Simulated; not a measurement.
# O7H4P2Cs2, PBE: a self-consistent calculation at fixed positions

Program: an electronic-structure code (development build), plane waves with its own PAW datasets. The cell is a crystal's, with a point defect. It was generated, and needn't be a real material.

## Input

Lengths are in Å, energies in eV and positions fractional. Keys for the starting density, mixing and convergence are left out.

```yaml
crystal:
  lattice:
    - [8.046094, -0.031861, -0.124241]
    - [-0.025704, 6.540713, -0.01872]
    - [-1.584361, -0.007648, 4.728364]
  atoms:
    - { symbol: O, position: [0.32543, 0.751041, 0.852563] }
    - { symbol: O, position: [0.68268, 0.253052, 0.161147] }
    - { symbol: H, position: [0.353173, 0.748526, 0.206646] }
    - { symbol: H, position: [0.658171, 0.255565, 0.812515] }
    - { symbol: P, position: [0.237036, 0.746955, 0.52601] }
    - { symbol: P, position: [0.761843, 0.248231, 0.463866] }
    - { symbol: O, position: [0.394645, 0.759121, 0.395494] }
    - { symbol: O, position: [0.615462, 0.250371, 0.623675] }
    - { symbol: H, position: [0.000801, 0.497422, 0.496711] }
    - { symbol: H, position: [0.998876, 0.994481, 0.491391] }
    - { symbol: O, position: [0.875251, 0.055204, 0.583349] }
    - { symbol: O, position: [0.880849, 0.447447, 0.590887] }
    - { symbol: O, position: [0.127247, 0.943805, 0.422757] }
    - { symbol: Cs, position: [0.263238, 0.252567, 0.037812] }
    - { symbol: Cs, position: [0.731483, 0.764932, 0.958592] }
kpoints:
  mp_grid: { grid: [3, 3, 4], shift: [0.5, 0.5, 0.5] }
magnetization:
  spin_polarized: false
scf:
  occupations: { method: fermi_dirac }
  lower_state_search: "off"
hamiltonian:
  pseudopotentials: { kind: paw }
  xc: pbe
basis:
  ecutwfc: 420
```

## Result

- Free energy: -16894.2584 eV per cell, -1126.2839 eV per atom (its zero depends on the PAW datasets)
- Energy extrapolated to zero smearing: -16894.2584 eV per cell
- Valence electrons: 74
- k-points at the start of the run: 18
- Spin: not polarised

Electrons near each atom are the smooth valence density's integral over a sphere (radii in Å: O 0.95, H 0.66, P 1.39, Cs 1.40). The spheres may overlap, only waves up to 11 Å⁻¹ are summed, and the values aren't ionic charges.

| Atom | Electrons |
|---|---|
| O 1 | 5.84 |
| O 2 | 5.99 |
| H 3 | 1.28 |
| H 4 | 1.28 |
| P 5 | 7.92 |
| P 6 | 9.51 |
| O 7 | 6.07 |
| O 8 | 6.06 |
| H 9 | 0.57 |
| H 10 | 0.70 |
| O 11 | 5.89 |
| O 12 | 5.82 |
| O 13 | 5.91 |
| Cs 14 | 6.68 |
| Cs 15 | 6.69 |

Long-wave Fourier components of the smooth valence density, as its integral over the cell times exp(-iG·r), in electrons:

| h k l | d, Å | Re | Im |
|---|---|---|---|
| 1 0 0 | 7.590 | -1.60 | 4.13 |
| 0 1 0 | 6.540 | 6.00 | -1.61 |
| 1 -1 0 | 4.978 | -13.7 | -1.16 |
| 1 1 0 | 4.932 | 20.0 | -4.98 |
| 1 0 -1 | 4.770 | -4.89 | -4.88 |
| 0 0 1 | 4.703 | -12.3 | 3.19 |
| 1 1 -1 | 3.854 | -16.6 | 5.29 |
| 1 -1 -1 | 3.854 | 14.7 | 4.47 |
| 0 1 -1 | 3.829 | -2.97 | 3.43 |
| 0 1 1 | 3.808 | -5.21 | -1.37 |
| 2 0 0 | 3.795 | -16.7 | 4.80 |
| 2 0 -1 | 3.594 | -3.94 | -4.39 |
| 1 0 1 | 3.510 | -12.3 | -0.98 |
| 2 -1 0 | 3.296 | 10.4 | -4.91 |

This state isn't known to be the ground state.
